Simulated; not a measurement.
# Ni2F4, a composed functional: a self-consistent calculation at fixed positions

Program: an electronic-structure code (development build), plane waves with its own PAW datasets. The cell is strained, with displaced atoms. It was generated, and needn't be a real material.

## Input

Lengths are in Å, energies in eV and positions fractional. Keys for the starting density, mixing and convergence are left out.

```yaml
crystal:
  lattice:
    - [4.632521, 0.057373, -0.06508]
    - [0.057373, 4.674362, 0.013682]
    - [-0.043151, 0.009072, 3.101333]
  atoms:
    - { symbol: Ni, position: [0.975085, 0.960679, 0.979936], spin: 2.0 }
    - { symbol: Ni, position: [0.500694, 0.488219, 0.49755], spin: -2.0 }
    - { symbol: F, position: [0.320598, 0.318602, 0.004345] }
    - { symbol: F, position: [0.222649, 0.748937, 0.458908] }
    - { symbol: F, position: [0.665165, 0.678795, 0.965841] }
    - { symbol: F, position: [0.82253, 0.194364, 0.510321] }
kpoints:
  mp_grid: { grid: [2, 2, 4], shift: [0, 0, 0] }
magnetization:
  spin_polarized: true
scf:
  occupations: { method: fermi_dirac }
hamiltonian:
  pseudopotentials: { kind: paw }
  xc:
    exchange: pbe
    correlation: pbe
    exx: { coeff: 0.134, omega: 0.232 }
total_charge: 1
basis:
  ecutwfc: 420
```

## Result

The hybrid ran on the mesh above. Its free energy and density were then corrected to a 4×4×6 mesh, by adding the change that a PBE run showed between the two meshes.

- Free energy: -14916.2742 eV per cell, -2486.0457 eV per atom (its zero depends on the PAW datasets)
- Valence electrons: 63
- k-points at the start of the run: 12
- Spin: collinear
- Total spin moment of the cell: about 1.0 μB

Electrons near each atom are the smooth valence density's integral over a sphere (radii in Å: Ni 1.38, F 0.96). The spheres may overlap, only waves up to 11 Å⁻¹ are summed, and the values aren't ionic charges. The spin moments are the program's own, from other spheres that don't overlap.

| Atom | Electrons | Spin moment, μB |
|---|---|---|
| Ni 1 | 17.07 | 1.76 |
| Ni 2 | 18.13 | -0.87 |
| F 3 | 6.67 | -0.05 |
| F 4 | 6.72 | 0.05 |
| F 5 | 6.72 | -0.01 |
| F 6 | 6.69 | 0.09 |

Long-wave Fourier components of the smooth valence density, as its integral over the cell times exp(-iG·r), in electrons:

| h k l | d, Å | Re | Im |
|---|---|---|---|
| 0 1 0 | 4.673 | -3.66 | 2.95 |
| 1 0 0 | 4.630 | -2.22 | 1.64 |
| 1 1 0 | 3.331 | 31.0 | 6.49 |
| 1 -1 0 | 3.249 | 29.1 | 1.30 |
| 0 0 1 | 3.100 | 0.07 | 1.48 |
| 1 0 -1 | 2.610 | 19.8 | 0.69 |
| 0 1 1 | 2.591 | 18.5 | 5.08 |
| 0 1 -1 | 2.576 | 18.2 | 2.22 |
| 1 0 1 | 2.543 | 13.9 | 3.01 |
| 0 2 0 | 2.337 | 7.87 | 4.14 |
| 2 0 0 | 2.315 | 10.5 | 5.15 |
| 1 1 -1 | 2.287 | -15.6 | 3.36 |
| 1 -1 -1 | 2.271 | 16.6 | -5.40 |
| 1 1 1 | 2.252 | -14.3 | 3.06 |

This state isn't known to be the ground state.
